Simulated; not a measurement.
# N2O8Ag4, LDA: a self-consistent calculation at fixed positions

Program: an electronic-structure code (development build), plane waves with its own PAW datasets. The cell is a known structure type with other elements put in, at an estimated volume, with no exact symmetry. It was generated, and needn't be a real material.

## Input

Lengths are in Å, energies in eV and positions fractional. Keys for the starting density, mixing and convergence are left out.

```yaml
crystal:
  lattice:
    - [-5.5986957, -0.00025224, 0.00197608]
    - [2.79760457, -0.00479962, 4.93570597]
    - [2.79962353, 6.1119251, -0.00709076]
  atoms:
    - { symbol: "N", position: [0.127418, 0.255748, 0.256103] }
    - { symbol: "N", position: [0.881724, 0.764821, 0.747153] }
    - { symbol: O, position: [0.28279, 0.405868, 0.110923] }
    - { symbol: O, position: [0.141798, 0.426153, 0.395909] }
    - { symbol: O, position: [0.2565, 0.078843, 0.378023] }
    - { symbol: O, position: [0.83735, 0.078012, 0.110717] }
    - { symbol: O, position: [0.71609, 0.573533, 0.890769] }
    - { symbol: O, position: [0.870603, 0.581425, 0.624047] }
    - { symbol: O, position: [0.752325, 0.921779, 0.613462] }
    - { symbol: O, position: [0.171451, 0.918214, 0.888695] }
    - { symbol: Ag, position: [0.438843, 0.879046, 0.246688] }
    - { symbol: Ag, position: [0.797455, 0.608313, 0.253869] }
    - { symbol: Ag, position: [0.561344, 0.112392, 0.756228] }
    - { symbol: Ag, position: [0.187577, 0.388267, 0.736533] }
kpoints:
  mp_grid: { grid: [4, 4, 3], shift: [0.5, 0.5, 0.5] }
magnetization:
  spin_polarized: false
scf:
  occupations: { method: fermi_dirac }
  lower_state_search: "off"
hamiltonian:
  pseudopotentials: { kind: paw }
  xc: lda
basis:
  ecutwfc: 420
```

## Result

- Free energy: -35000.3670 eV per cell, -2500.0262 eV per atom (its zero depends on the PAW datasets)
- Energy extrapolated to zero smearing: -35000.2377 eV per cell
- Valence electrons: 134
- k-points at the start of the run: 24
- Spin: not polarised

Electrons near each atom are the smooth valence density's integral over a sphere (radii in Å: N 1.02, O 0.95, Ag 1.40). The spheres may overlap, only waves up to 11 Å⁻¹ are summed, and the values aren't ionic charges.

| Atom | Electrons |
|---|---|
| N 1 | 5.61 |
| N 2 | 5.75 |
| O 3 | 5.64 |
| O 4 | 5.67 |
| O 5 | 5.64 |
| O 6 | 5.64 |
| O 7 | 5.55 |
| O 8 | 5.68 |
| O 9 | 5.74 |
| O 10 | 5.71 |
| Ag 11 | 17.87 |
| Ag 12 | 17.85 |
| Ag 13 | 17.85 |
| Ag 14 | 17.90 |

Long-wave Fourier components of the smooth valence density, as its integral over the cell times exp(-iG·r), in electrons:

| h k l | d, Å | Re | Im |
|---|---|---|---|
| 0 0 1 | 6.112 | -0.53 | 0.21 |
| 0 1 0 | 4.937 | -0.53 | 0.09 |
| 1 0 -1 | 4.527 | -3.69 | -0.81 |
| 1 -1 0 | 4.524 | -3.57 | 0.83 |
| 1 0 0 | 4.524 | -3.11 | -0.06 |
| 1 -1 -1 | 4.522 | 3.41 | 0.03 |
| 0 1 -1 | 3.844 | -16.6 | -0.36 |
| 0 1 1 | 3.837 | 20.7 | 0.58 |
| 1 0 -2 | 3.127 | 0.79 | 1.09 |
| 1 -1 1 | 3.126 | 0.82 | -3.22 |
| 1 0 1 | 3.124 | -4.16 | 2.80 |
| 1 -1 -2 | 3.123 | -4.88 | 1.97 |
| 0 0 2 | 3.056 | -51.5 | -1.08 |
| 2 -1 -1 | 2.799 | -1.88 | -0.64 |

This state isn't known to be the ground state.
